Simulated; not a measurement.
# Mo4I2La4, PBEsol: a self-consistent calculation at fixed positions

Program: an electronic-structure code (development build), plane waves with its own PAW datasets. The cell is a known structure type with other elements put in, at an estimated volume. It was generated, and needn't be a real material.

## Input

Lengths are in Å, energies in eV and positions fractional. Keys for the starting density, mixing and convergence are left out.

```yaml
crystal:
  lattice:
    - [4.382845, 0.0, 0.0]
    - [-2.191423, 3.795656, 0.0]
    - [0.0, 0.0, 17.649479]
  atoms:
    - { symbol: Mo, position: [0.6667, 0.3333, 0.006] }
    - { symbol: Mo, position: [0.3334, 0.6667, 0.506] }
    - { symbol: Mo, position: [0.6667, 0.3333, 0.494] }
    - { symbol: Mo, position: [0.3333, 0.6666, 0.994] }
    - { symbol: I, position: [0.3333, 0.6667, 0.25] }
    - { symbol: I, position: [0.6666, 0.3333, 0.75] }
    - { symbol: La, position: [0.0, 0.0, 0.11982] }
    - { symbol: La, position: [0.0, 0.0, 0.61982] }
    - { symbol: La, position: [0.0, 0.0, 0.38018] }
    - { symbol: La, position: [0.0, 0.0, 0.88018] }
kpoints:
  mp_grid: { grid: [5, 5, 1], shift: [0.0, 0.0, 0.5] }
magnetization:
  spin_polarized: false
scf:
  occupations: { method: fermi_dirac }
  lower_state_search: "off"
hamiltonian:
  pseudopotentials: { kind: paw }
  xc: pbesol
basis:
  ecutwfc: 420
```

## Result

- Free energy: -59101.4545 eV per cell, -5910.1455 eV per atom (its zero depends on the PAW datasets)
- Energy extrapolated to zero smearing: -59101.2807 eV per cell
- Valence electrons: 134
- k-points at the start of the run: 13
- Spin: not polarised

Electrons near each atom are the smooth valence density's integral over a sphere (radii in Å: Mo 1.40, I 1.40, La 1.40). The spheres may overlap, only waves up to 11 Å⁻¹ are summed, and the values aren't ionic charges.

| Atom | Electrons |
|---|---|
| Mo 1 | 12.82 |
| Mo 2 | 12.82 |
| Mo 3 | 12.82 |
| Mo 4 | 12.82 |
| I 5 | 15.14 |
| I 6 | 15.14 |
| La 7 | 8.21 |
| La 8 | 8.21 |
| La 9 | 8.21 |
| La 10 | 8.21 |

Long-wave Fourier components of the smooth valence density, as its integral over the cell times exp(-iG·r), in electrons:

| h k l | d, Å | Re | Im |
|---|---|---|---|
| 0 0 2 | 8.825 | 22.9 | 0.00 |
| 0 0 4 | 4.412 | 41.1 | 0.00 |
| 0 1 0 | 3.796 | -8.85 | 0.00 |
| 1 -1 0 | 3.796 | -8.87 | 0.00 |
| 1 0 0 | 3.796 | -8.86 | 0.00 |
| 0 1 1 | 3.711 | 19.3 | 0.00 |
| 0 1 -1 | 3.711 | -19.3 | 0.00 |
| 1 -1 1 | 3.711 | 19.3 | 0.01 |
| 1 -1 -1 | 3.711 | -19.3 | -0.01 |
| 1 0 1 | 3.711 | -19.3 | -0.01 |
| 1 0 -1 | 3.711 | 19.3 | 0.00 |
| 0 1 2 | 3.487 | -5.02 | 0.00 |
| 0 1 -2 | 3.487 | -5.02 | 0.00 |
| 1 -1 2 | 3.487 | -5.02 | 0.01 |

This state isn't known to be the ground state.
